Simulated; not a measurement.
# ErBRh3, PBE: a self-consistent calculation at fixed positions

Program: an electronic-structure code (development build), plane waves with its own PAW datasets. The cell is a known structure type with other elements put in, at an estimated volume. It was generated, and needn't be a real material.

## Input

Lengths are in Å, energies in eV and positions fractional. Keys for the starting density, mixing and convergence are left out.

```yaml
crystal:
  lattice:
    - [4.070935, 0.0, 0.0]
    - [0.0, 4.070935, 0.0]
    - [0.0, 0.0, 4.070935]
  atoms:
    - { symbol: Er, position: [0.0, 0.0, 0.0] }
    - { symbol: B, position: [0.5, 0.5, 0.5] }
    - { symbol: Rh, position: [0.0, 0.5, 0.5] }
    - { symbol: Rh, position: [0.5, 0.0, 0.5] }
    - { symbol: Rh, position: [0.5, 0.5, 0.0] }
kpoints:
  mp_grid: { grid: [5, 5, 5], shift: [0.5, 0.5, 0.5] }
magnetization:
  spin_polarized: false
scf:
  occupations: { method: fermi_dirac, width: 0.0136 }
  lower_state_search: "off"
hamiltonian:
  pseudopotentials: { kind: paw }
  xc: pbe
basis:
  ecutwfc: 420
```

## Result

- Free energy: -31452.8905 eV per cell, -6290.5781 eV per atom (its zero depends on the PAW datasets)
- Energy extrapolated to zero smearing: -31452.8788 eV per cell
- Valence electrons: 76
- k-points at the start of the run: 10
- Spin: not polarised

Electrons near each atom are the smooth valence density's integral over a sphere (radii in Å: Er 1.40, B 1.15, Rh 1.40). The spheres may overlap, only waves up to 11 Å⁻¹ are summed, and the values aren't ionic charges.

| Atom | Electrons |
|---|---|
| Er 1 | 20.24 |
| B 2 | 3.74 |
| Rh 3 | 16.63 |
| Rh 4 | 16.63 |
| Rh 5 | 16.63 |

Long-wave Fourier components of the smooth valence density, as its integral over the cell times exp(-iG·r), in electrons:

| h k l | d, Å | Re | Im |
|---|---|---|---|
| 0 0 1 | 4.071 | 2.12 | 0.00 |
| 0 1 0 | 4.071 | 2.12 | 0.00 |
| 1 0 0 | 4.071 | 2.12 | 0.00 |
| 0 1 1 | 2.879 | 5.06 | 0.00 |
| 0 1 -1 | 2.879 | 5.06 | 0.00 |
| 1 0 1 | 2.879 | 5.06 | 0.00 |
| 1 0 -1 | 2.879 | 5.06 | 0.00 |
| 1 1 0 | 2.879 | 5.06 | 0.00 |
| 1 -1 0 | 2.879 | 5.06 | 0.00 |
| 1 1 1 | 2.350 | 36.1 | 0.00 |
| 1 1 -1 | 2.350 | 36.1 | 0.00 |
| 1 -1 1 | 2.350 | 36.1 | 0.00 |
| 1 -1 -1 | 2.350 | 36.1 | 0.00 |
| 0 0 2 | 2.035 | 31.4 | 0.00 |

This state isn't known to be the ground state.
